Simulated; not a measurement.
# Cl4Na6, PBE: a self-consistent calculation at fixed positions

Program: an electronic-structure code (development build), plane waves with its own PAW datasets. The cell is a known structure type with other elements put in, at an estimated volume. It was generated, and needn't be a real material.

## Input

Lengths are in Å, energies in eV and positions fractional. Keys for the starting density, mixing and convergence are left out.

```yaml
crystal:
  lattice:
    - [1.243042, 5.458349, 5.108132]
    - [1.243042, -5.458349, 5.108132]
    - [5.713136, 0.0, -5.108132]
  atoms:
    - { symbol: Cl, position: [0.4302, 0.0404, 0.1253] }
    - { symbol: Cl, position: [0.9596, 0.5698, 0.3747] }
    - { symbol: Cl, position: [0.5698, 0.9596, 0.8747] }
    - { symbol: Cl, position: [0.0404, 0.4302, 0.6253] }
    - { symbol: Na, position: [0.5, 0.5, 0.5] }
    - { symbol: Na, position: [0.5, 0.5, 0.0] }
    - { symbol: Na, position: [0.7404, 0.9568, 0.5034] }
    - { symbol: Na, position: [0.0432, 0.2596, 0.9966] }
    - { symbol: Na, position: [0.2596, 0.0432, 0.4966] }
    - { symbol: Na, position: [0.9568, 0.7404, 0.0034] }
kpoints:
  mp_grid: { grid: [3, 3, 3], shift: [0.0, 0.0, 0.5] }
magnetization:
  spin_polarized: false
scf:
  occupations: { method: fermi_dirac, width: 0.0123 }
  lower_state_search: "off"
hamiltonian:
  pseudopotentials: { kind: paw }
  xc: pbe
total_charge: -1
basis:
  ecutwfc: 420
```

## Result

- Free energy: -13240.3824 eV per cell, -1324.0382 eV per atom (its zero depends on the PAW datasets)
- Energy extrapolated to zero smearing: -13240.3801 eV per cell
- Valence electrons: 83
- k-points at the start of the run: 10
- Spin: not polarised

Electrons near each atom are the smooth valence density's integral over a sphere (radii in Å: Cl 1.28, Na 1.40). The spheres may overlap, only waves up to 11 Å⁻¹ are summed, and the values aren't ionic charges.

| Atom | Electrons |
|---|---|
| Cl 1 | 6.18 |
| Cl 2 | 6.18 |
| Cl 3 | 6.18 |
| Cl 4 | 6.18 |
| Na 5 | 8.16 |
| Na 6 | 8.16 |
| Na 7 | 8.14 |
| Na 8 | 8.14 |
| Na 9 | 8.14 |
| Na 10 | 8.14 |

Long-wave Fourier components of the smooth valence density, as its integral over the cell times exp(-iG·r), in electrons:

| h k l | d, Å | Re | Im |
|---|---|---|---|
| 0 1 0 | 7.067 | -0.94 | 0.00 |
| 1 0 0 | 7.067 | -0.94 | 0.00 |
| 0 1 -1 | 6.101 | -2.19 | 0.00 |
| 1 0 -1 | 6.101 | 2.19 | 0.00 |
| 1 -1 0 | 5.458 | 4.33 | 0.00 |
| 1 1 0 | 4.636 | -16.0 | 0.00 |
| 1 -1 1 | 4.247 | -10.0 | 0.00 |
| 1 -1 -1 | 4.247 | 10.0 | 0.00 |
| 0 1 1 | 4.190 | -0.35 | 0.00 |
| 1 0 1 | 4.190 | 0.35 | 0.00 |
| 0 2 -1 | 3.730 | -16.2 | 0.00 |
| 2 0 -1 | 3.730 | 16.2 | 0.00 |
| 1 1 -2 | 3.678 | 7.49 | 0.00 |
| 0 1 -2 | 3.592 | 3.91 | 0.00 |

This state isn't known to be the ground state.
